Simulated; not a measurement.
# F11Y2TiNa, PBE: a self-consistent calculation at fixed positions

Program: an electronic-structure code (development build), plane waves with its own PAW datasets. The cell is a slab in vacuum. It was generated, and needn't be a real material.

## Input

Lengths are in Å, energies in eV and positions fractional. Keys for the starting density, mixing and convergence are left out.

```yaml
crystal:
  lattice:
    - [7.857766, 0.0, 0.0]
    - [1.955241, -5.356277, 0.0]
    - [0.0, 0.0, 22.91865531]
  atoms:
    - { symbol: F, position: [0.047697, 0.374009, 0.53382896] }
    - { symbol: F, position: [0.133549, 0.787998, 0.40789342] }
    - { symbol: "Y", position: [0.023087, 0.629916, 0.59959817] }
    - { symbol: "Y", position: [0.433313, 0.664056, 0.59662402] }
    - { symbol: Ti, position: [0.594163, 0.115973, 0.48125492] }
    - { symbol: F, position: [0.701956, 0.647196, 0.6011356] }
    - { symbol: F, position: [0.832139, 0.945525, 0.53645301] }
    - { symbol: F, position: [0.458774, 0.941439, 0.53025295] }
    - { symbol: F, position: [0.342064, 0.200384, 0.42932548] }
    - { symbol: F, position: [0.718052, 0.254531, 0.4274561] }
    - { symbol: F, position: [0.179345, 0.795958, 0.548568] }
    - { symbol: F, position: [0.053514, 0.310716, 0.3988644] }
    - { symbol: Na, position: [0.131931, 0.072289, 0.48527589] }
    - { symbol: F, position: [0.485266, 0.365906, 0.53629962] }
    - { symbol: F, position: [0.681005, 0.706593, 0.42058803] }
kpoints:
  mp_grid: { grid: [3, 4, 1], shift: [0.5, 0.0, 0.0] }
magnetization:
  spin_polarized: false
scf:
  occupations: { method: fermi_dirac }
hamiltonian:
  pseudopotentials: { kind: paw }
  xc: pbe
basis:
  ecutwfc: 420
efield:
  axis: 3
  dipole_correction: true
```

## Result

- Free energy: -20579.7952 eV per cell, -1371.9863 eV per atom (its zero depends on the PAW datasets)
- Energy extrapolated to zero smearing: -20579.5680 eV per cell
- Valence electrons: 120
- k-points at the start of the run: 7
- Spin: not polarised

Electrons near each atom are the smooth valence density's integral over a sphere (radii in Å: F 0.96, Y 1.40, Ti 1.40, Na 1.40). The spheres may overlap, only waves up to 11 Å⁻¹ are summed, and the values aren't ionic charges.

| Atom | Electrons |
|---|---|
| F 1 | 6.70 |
| F 2 | 6.39 |
| Y 3 | 8.85 |
| Y 4 | 8.94 |
| Ti 5 | 10.98 |
| F 6 | 6.71 |
| F 7 | 6.66 |
| F 8 | 6.72 |
| F 9 | 6.52 |
| F 10 | 6.56 |
| F 11 | 6.75 |
| F 12 | 6.36 |
| Na 13 | 8.60 |
| F 14 | 6.76 |
| F 15 | 6.45 |

Long-wave Fourier components of the smooth valence density, as its integral over the cell times exp(-iG·r), in electrons:

| h k l | d, Å | Re | Im |
|---|---|---|---|
| 0 0 1 | 22.919 | -108 | 4.69 |
| 0 0 2 | 11.459 | 76.1 | -7.01 |
| 0 0 3 | 7.640 | -36.5 | 6.74 |
| 1 0 0 | 7.381 | -1.87 | -3.86 |
| 1 0 1 | 7.026 | 2.90 | 0.75 |
| 1 0 -1 | 7.026 | 2.75 | 6.09 |
| 1 0 2 | 6.205 | -5.69 | 1.18 |
| 1 0 -2 | 6.205 | -4.51 | -6.21 |
| 0 0 4 | 5.730 | 1.60 | -5.73 |
| 0 1 0 | 5.356 | 4.82 | 3.56 |
| 1 0 3 | 5.308 | 9.34 | -0.30 |
| 1 0 -3 | 5.308 | 5.26 | 4.11 |
| 1 1 0 | 5.280 | -5.03 | 0.99 |
| 0 1 1 | 5.216 | -22.2 | -8.21 |

This state isn't known to be the ground state.
